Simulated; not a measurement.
# Ir2P4, PBE: a self-consistent calculation at fixed positions

Program: an electronic-structure code (development build), plane waves with its own PAW datasets. The cell is a known structure type with other elements put in, then strained and with its atoms displaced. It was generated, and needn't be a real material.

## Input

Lengths are in Å, energies in eV and positions fractional. Keys for the starting density, mixing and convergence are left out.

```yaml
crystal:
  lattice:
    - [5.049994, 0.000758, -0.009348]
    - [0.000864, 5.77201, -0.00217]
    - [-0.005112, -0.001042, 2.764531]
  atoms:
    - { symbol: Ir, position: [0.017968, 0.002875, 0.987188] }
    - { symbol: Ir, position: [0.464394, 0.492373, 0.5391] }
    - { symbol: P, position: [0.175818, 0.348512, 0.979895] }
    - { symbol: P, position: [0.830734, 0.645723, 0.977707] }
    - { symbol: P, position: [0.633079, 0.11909, 0.495517] }
    - { symbol: P, position: [0.312687, 0.858448, 0.496557] }
kpoints:
  mp_grid: { grid: [4, 3, 6], shift: [0.5, 0.5, 0.5] }
magnetization:
  spin_polarized: false
scf:
  occupations: { method: cold, width: 0.0809 }
  lower_state_search: "off"
hamiltonian:
  pseudopotentials: { kind: paw }
  xc: pbe
basis:
  ecutwfc: 420
```

## Result

- Free energy: -26893.8984 eV per cell, -4482.3164 eV per atom (its zero depends on the PAW datasets)
- Energy extrapolated to zero smearing: -26893.9003 eV per cell
- Valence electrons: 54
- k-points at the start of the run: 36
- Spin: not polarised

Electrons near each atom are the smooth valence density's integral over a sphere (radii in Å: Ir 1.40, P 1.39). The spheres may overlap, only waves up to 11 Å⁻¹ are summed, and the values aren't ionic charges.

| Atom | Electrons |
|---|---|
| Ir 1 | 16.96 |
| Ir 2 | 16.89 |
| P 3 | 5.86 |
| P 4 | 4.96 |
| P 5 | 5.04 |
| P 6 | 5.70 |

Long-wave Fourier components of the smooth valence density, as its integral over the cell times exp(-iG·r), in electrons:

| h k l | d, Å | Re | Im |
|---|---|---|---|
| 0 1 0 | 5.772 | 0.64 | -0.69 |
| 1 0 0 | 5.050 | -0.14 | -5.37 |
| 1 1 0 | 3.801 | 19.6 | 2.01 |
| 1 -1 0 | 3.800 | 20.9 | 0.33 |
| 0 2 0 | 2.886 | 18.0 | 0.52 |
| 0 0 1 | 2.764 | 0.24 | 3.33 |
| 2 0 0 | 2.525 | 13.2 | 1.45 |
| 1 2 0 | 2.506 | 3.61 | -3.26 |
| 1 -2 0 | 2.505 | -3.73 | -1.67 |
| 0 1 -1 | 2.494 | 13.1 | 1.60 |
| 0 1 1 | 2.493 | 13.2 | -1.46 |
| 1 0 -1 | 2.429 | 16.5 | 2.06 |
| 1 0 1 | 2.421 | 17.5 | -0.15 |
| 2 1 0 | 2.314 | -1.28 | -5.93 |

This state isn't known to be the ground state.
